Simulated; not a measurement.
# CsCl6Bi, PBE: a self-consistent calculation at fixed positions

Program: an electronic-structure code (development build), plane waves with its own PAW datasets. The cell is disordered. It was generated, and needn't be a real material.

## Input

Lengths are in Å, energies in eV and positions fractional. Keys for the starting density, mixing and convergence are left out.

```yaml
crystal:
  lattice:
    - [6.925772, 0.189469, -0.381109]
    - [-0.201666, 6.504492, -0.897668]
    - [-0.266131, -0.652291, 6.199689]
  atoms:
    - { symbol: Cs, position: [0.606738, 0.613632, 0.453553] }
    - { symbol: Cl, position: [0.96979, 0.941234, 0.902109] }
    - { symbol: Cl, position: [0.863739, 0.104312, 0.412391] }
    - { symbol: Cl, position: [0.252838, 0.209473, 0.528729] }
    - { symbol: Cl, position: [0.117355, 0.805017, 0.499558] }
    - { symbol: Cl, position: [0.603958, 0.943776, 0.038319] }
    - { symbol: Cl, position: [0.291628, 0.199037, 0.062975] }
    - { symbol: Bi, position: [0.929576, 0.420845, 0.935604] }
kpoints:
  mp_grid: { grid: [3, 3, 3], shift: [0.5, 0.0, 0.0] }
magnetization:
  spin_polarized: false
scf:
  occupations: { method: fermi_dirac }
  lower_state_search: "off"
hamiltonian:
  pseudopotentials: { kind: paw }
  xc: pbe
basis:
  ecutwfc: 420
```

## Result

- Free energy: -24544.6694 eV per cell, -3068.0837 eV per atom (its zero depends on the PAW datasets)
- Energy extrapolated to zero smearing: -24544.4859 eV per cell
- Valence electrons: 66
- k-points at the start of the run: 14
- Spin: not polarised

Electrons near each atom are the smooth valence density's integral over a sphere (radii in Å: Cs 1.40, Cl 1.28, Bi 1.40). The spheres may overlap, only waves up to 11 Å⁻¹ are summed, and the values aren't ionic charges.

| Atom | Electrons |
|---|---|
| Cs 1 | 6.67 |
| Cl 2 | 6.02 |
| Cl 3 | 6.01 |
| Cl 4 | 6.00 |
| Cl 5 | 6.04 |
| Cl 6 | 6.03 |
| Cl 7 | 6.00 |
| Bi 8 | 12.41 |

Long-wave Fourier components of the smooth valence density, as its integral over the cell times exp(-iG·r), in electrons:

| h k l | d, Å | Re | Im |
|---|---|---|---|
| 1 0 0 | 6.903 | 14.1 | 2.97 |
| 0 1 0 | 6.379 | 5.60 | -6.82 |
| 0 0 1 | 6.029 | 4.04 | 0.58 |
| 0 1 -1 | 5.021 | -0.76 | -3.40 |
| 1 0 -1 | 4.789 | 4.88 | -2.19 |
| 1 -1 0 | 4.734 | 4.72 | 0.54 |
| 1 1 0 | 4.638 | -6.58 | -7.61 |
| 1 0 1 | 4.327 | 5.24 | 12.8 |
| 1 1 -1 | 4.200 | -17.1 | -1.08 |
| 0 1 1 | 3.937 | -1.51 | -9.01 |
| 1 -1 1 | 3.934 | -8.27 | 0.00 |
| 1 -1 -1 | 3.543 | -12.7 | 5.02 |
| 2 0 0 | 3.451 | 3.41 | 2.90 |
| 1 1 1 | 3.309 | -11.6 | -2.73 |

This state isn't known to be the ground state.
